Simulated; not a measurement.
# Fe2O6La2, PBE +U: a self-consistent calculation at fixed positions

Program: an electronic-structure code (development build), plane waves with its own PAW datasets. The cell matches entry 1542144 of the Crystallography Open Database, at 1.049 times its volume per atom.

## Input

Lengths are in Å, energies in eV and positions fractional. Keys for the starting density, mixing and convergence are left out.

```yaml
crystal:
  lattice:
    - [3.95267446, 0.0, 0.0]
    - [0.0, 3.95267446, 0.0]
    - [0.0, 0.0, 7.90534892]
  atoms:
    - { symbol: Fe, position: [0.5, 0.5, 0.25], spin: 4.0 }
    - { symbol: Fe, position: [0.5, 0.5, 0.75], spin: -4.0 }
    - { symbol: O, position: [0.5, 0.5, 0.0] }
    - { symbol: O, position: [0.5, 0.5, 0.5] }
    - { symbol: O, position: [0.0, 0.5, 0.25] }
    - { symbol: O, position: [0.0, 0.5, 0.75] }
    - { symbol: O, position: [0.5, 0.0, 0.25] }
    - { symbol: O, position: [0.5, 0.0, 0.75] }
    - { symbol: La, position: [0.0, 0.0, 0.0] }
    - { symbol: La, position: [0.0, 0.0, 0.5] }
kpoints:
  mp_grid: { grid: [5, 5, 3], shift: [0.0, 0.0, 0.5] }
magnetization:
  spin_polarized: true
scf:
  occupations: { method: fermi_dirac, width: 0.0563 }
hamiltonian:
  pseudopotentials: { kind: paw }
  xc: pbe
  hubbard:
    projectors: all-electron-ortho-atomic
    sites: [{ species: Fe, l: d, u: 2.47, j: 0.91 }]
basis:
  ecutwfc: 420
```

## Result

- Free energy: -24872.3532 eV per cell, -2487.2353 eV per atom (its zero depends on the PAW datasets)
- Energy extrapolated to zero smearing: -24872.3414 eV per cell
- Valence electrons: 90
- k-points at the start of the run: 12
- Spin: collinear
- Total spin moment of the cell: about 0.0 μB

Electrons near each atom are the smooth valence density's integral over a sphere (radii in Å: Fe 1.40, O 0.95, La 1.40). The spheres may overlap, only waves up to 11 Å⁻¹ are summed, and the values aren't ionic charges. The spin moments are the program's own, from other spheres that don't overlap.

| Atom | Electrons | Spin moment, μB |
|---|---|---|
| Fe 1 | 16.24 | 3.55 |
| Fe 2 | 16.24 | -3.55 |
| O 3 | 5.69 | 0.00 |
| O 4 | 5.69 | 0.00 |
| O 5 | 5.69 | 0.14 |
| O 6 | 5.69 | -0.14 |
| O 7 | 5.69 | 0.14 |
| O 8 | 5.69 | -0.14 |
| La 9 | 8.05 | 0.00 |
| La 10 | 8.05 | 0.00 |

Long-wave Fourier components of the smooth valence density, as the integral over the cell of the density times exp(-iG·r), in electrons:

| h k l | d, Å | Re | Im |
|---|---|---|---|
| 0 0 2 | 3.953 | -24.2 | 0.00 |
| 0 1 0 | 3.953 | -24.2 | 0.00 |
| 1 0 0 | 3.953 | -24.2 | 0.00 |
| 0 1 2 | 2.795 | 20.0 | 0.00 |
| 0 1 -2 | 2.795 | 20.0 | 0.00 |
| 1 0 2 | 2.795 | 20.0 | 0.00 |
| 1 0 -2 | 2.795 | 20.0 | 0.00 |
| 1 1 0 | 2.795 | 20.0 | 0.00 |
| 1 -1 0 | 2.795 | 20.0 | 0.00 |
| 1 1 2 | 2.282 | 7.15 | 0.00 |
| 1 1 -2 | 2.282 | 7.15 | 0.00 |
| 1 -1 2 | 2.282 | 7.15 | 0.00 |
| 1 -1 -2 | 2.282 | 7.15 | 0.00 |
| 0 0 4 | 1.976 | 37.0 | 0.00 |

This state isn't known to be the ground state.
